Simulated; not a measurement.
# K2Pd8In4, r2SCAN: a self-consistent calculation at fixed positions

Program: an electronic-structure code (development build), plane waves with its own PAW datasets. The cell is a known structure type with other elements put in, at an estimated volume. It was generated, and needn't be a real material.

## Input

Lengths are in Å, energies in eV and positions fractional. Keys for the starting density, mixing and convergence are left out.

```yaml
crystal:
  lattice:
    - [-4.262338, 4.262338, 3.940025]
    - [4.262338, -4.262338, 3.940025]
    - [4.262338, 4.262338, -3.940025]
  atoms:
    - { symbol: K, position: [0.5, 0.0, 0.5] }
    - { symbol: K, position: [0.0, 0.5, 0.5] }
    - { symbol: Pd, position: [0.2426, 0.2303, 0.3027] }
    - { symbol: Pd, position: [0.7697, 0.0724, 0.0123] }
    - { symbol: Pd, position: [0.9276, 0.9399, 0.6973] }
    - { symbol: Pd, position: [0.0601, 0.7574, 0.9877] }
    - { symbol: Pd, position: [0.7426, 0.4399, 0.0123] }
    - { symbol: Pd, position: [0.2697, 0.2574, 0.6973] }
    - { symbol: Pd, position: [0.4276, 0.7303, 0.9877] }
    - { symbol: Pd, position: [0.5601, 0.5724, 0.3027] }
    - { symbol: In, position: [0.606, 0.606, 0.712] }
    - { symbol: In, position: [0.394, 0.106, 0.0] }
    - { symbol: In, position: [0.894, 0.894, 0.288] }
    - { symbol: In, position: [0.106, 0.394, 0.0] }
kpoints:
  mp_grid: { grid: [3, 3, 3], shift: [0.0, 0.0, 0.0] }
magnetization:
  spin_polarized: false
scf:
  occupations: { method: fermi_dirac }
  lower_state_search: "off"
hamiltonian:
  pseudopotentials: { kind: paw }
  xc: r2scan
basis:
  ecutwfc: 500
```

## Result

- Free energy: -81424.0788 eV per cell, -5816.0056 eV per atom (its zero depends on the PAW datasets)
- Energy extrapolated to zero smearing: -81424.0266 eV per cell
- Valence electrons: 214
- k-points at the start of the run: 6
- Spin: not polarised

Electrons near each atom are the smooth valence density's integral over a sphere (radii in Å: K 1.40, Pd 1.40, In 1.40). The spheres may overlap, only waves up to 11 Å⁻¹ are summed, and the values aren't ionic charges.

| Atom | Electrons |
|---|---|
| K 1 | 7.89 |
| K 2 | 7.89 |
| Pd 3 | 17.39 |
| Pd 4 | 17.39 |
| Pd 5 | 17.39 |
| Pd 6 | 17.39 |
| Pd 7 | 17.39 |
| Pd 8 | 17.39 |
| Pd 9 | 17.39 |
| Pd 10 | 17.39 |
| In 11 | 11.58 |
| In 12 | 11.58 |
| In 13 | 11.58 |
| In 14 | 11.58 |

Long-wave Fourier components of the smooth valence density, as its integral over the cell times exp(-iG·r), in electrons:

| h k l | d, Å | Re | Im |
|---|---|---|---|
| 0 0 1 | 6.028 | 45.2 | 0.00 |
| 1 -1 0 | 6.028 | 45.2 | 0.00 |
| 1 -1 1 | 4.262 | -33.8 | 0.00 |
| 1 -1 -1 | 4.262 | -33.8 | 0.00 |
| 1 1 -1 | 3.940 | 29.2 | 0.00 |
| 1 -2 0 | 3.432 | 3.69 | 14.6 |
| 0 1 1 | 3.432 | -3.69 | 14.6 |
| 0 1 -2 | 3.432 | 3.69 | 14.6 |
| 1 0 1 | 3.432 | 3.69 | 14.6 |
| 1 0 -2 | 3.432 | -3.69 | 14.6 |
| 1 -2 1 | 3.432 | -3.69 | 14.6 |
| 2 -1 0 | 3.432 | -3.69 | -14.6 |
| 2 -1 -1 | 3.432 | 3.69 | -14.6 |
| 0 2 -1 | 3.298 | -7.24 | 0.00 |

This state isn't known to be the ground state.
